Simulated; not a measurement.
# Rb4F12Ge2, r2SCAN: a self-consistent calculation at fixed positions

Program: an electronic-structure code (development build), plane waves with its own PAW datasets. The cell is strained, with displaced atoms. It was generated, and needn't be a real material.

## Input

Lengths are in Å, energies in eV and positions fractional. Keys for the starting density, mixing and convergence are left out.

```yaml
crystal:
  lattice:
    - [5.932377, -0.012021, -0.024426]
    - [-2.976599, 5.142131, 0.015635]
    - [-0.040207, 0.006504, 9.754238]
  atoms:
    - { symbol: Rb, position: [0.319372, 0.664554, 0.364568] }
    - { symbol: Rb, position: [0.338083, 0.660179, 0.846071] }
    - { symbol: Rb, position: [0.641813, 0.323572, 0.150665] }
    - { symbol: Rb, position: [0.670568, 0.341744, 0.637243] }
    - { symbol: F, position: [0.129725, 0.874057, 0.112154] }
    - { symbol: F, position: [0.098723, 0.819548, 0.6003] }
    - { symbol: F, position: [0.155538, 0.323926, 0.121779] }
    - { symbol: F, position: [0.166007, 0.306913, 0.602751] }
    - { symbol: F, position: [0.726424, 0.860132, 0.109419] }
    - { symbol: F, position: [0.707542, 0.842817, 0.608096] }
    - { symbol: F, position: [0.891185, 0.179069, 0.40471] }
    - { symbol: F, position: [0.866289, 0.151821, 0.904127] }
    - { symbol: F, position: [0.306839, 0.143319, 0.392091] }
    - { symbol: F, position: [0.283815, 0.174857, 0.905843] }
    - { symbol: F, position: [0.868327, 0.72806, 0.402756] }
    - { symbol: F, position: [0.860258, 0.693364, 0.89502] }
    - { symbol: Ge, position: [0.997086, 0.014751, 0.002621] }
    - { symbol: Ge, position: [0.991902, 0.99519, 0.497016] }
kpoints:
  mp_grid: { grid: [4, 4, 2], shift: [0.5, 0.0, 0.5] }
magnetization:
  spin_polarized: false
scf:
  occupations: { method: fermi_dirac }
  lower_state_search: "off"
hamiltonian:
  pseudopotentials: { kind: paw }
  xc: r2scan
basis:
  ecutwfc: 500
```

## Result

- Free energy: -31452.5292 eV per cell, -1747.3627 eV per atom (its zero depends on the PAW datasets)
- Energy extrapolated to zero smearing: -31452.5292 eV per cell
- Valence electrons: 148
- k-points at the start of the run: 16
- Spin: not polarised

Electrons near each atom are the smooth valence density's integral over a sphere (radii in Å: Rb 1.40, F 0.96, Ge 1.40). The spheres may overlap, only waves up to 11 Å⁻¹ are summed, and the values aren't ionic charges.

| Atom | Electrons |
|---|---|
| Rb 1 | 7.47 |
| Rb 2 | 7.47 |
| Rb 3 | 7.47 |
| Rb 4 | 7.47 |
| F 5 | 6.80 |
| F 6 | 6.81 |
| F 7 | 6.73 |
| F 8 | 6.74 |
| F 9 | 6.81 |
| F 10 | 6.77 |
| F 11 | 6.81 |
| F 12 | 6.85 |
| F 13 | 6.74 |
| F 14 | 6.80 |
| F 15 | 6.88 |
| F 16 | 6.72 |
| Ge 17 | 15.57 |
| Ge 18 | 15.62 |

Long-wave Fourier components of the smooth valence density, as its integral over the cell times exp(-iG·r), in electrons:

| h k l | d, Å | Re | Im |
|---|---|---|---|
| 0 0 1 | 9.754 | -2.00 | -1.59 |
| 1 -1 0 | 5.146 | 38.4 | 0.93 |
| 0 1 0 | 5.136 | 30.2 | -1.40 |
| 1 0 0 | 5.128 | 38.2 | -0.51 |
| 0 0 2 | 4.877 | 36.8 | -1.32 |
| 1 -1 -1 | 4.566 | 3.02 | 1.93 |
| 1 0 -1 | 4.551 | 1.27 | 0.55 |
| 0 1 1 | 4.547 | -1.21 | -6.75 |
| 0 1 -1 | 4.542 | 3.41 | -0.12 |
| 1 -1 1 | 4.537 | 0.43 | 1.71 |
| 1 0 1 | 4.527 | -3.15 | -0.76 |
| 1 -1 -2 | 3.554 | 31.3 | 2.99 |
| 1 0 -2 | 3.546 | 24.7 | 1.46 |
| 0 1 2 | 3.539 | 27.1 | -1.40 |

This state isn't known to be the ground state.
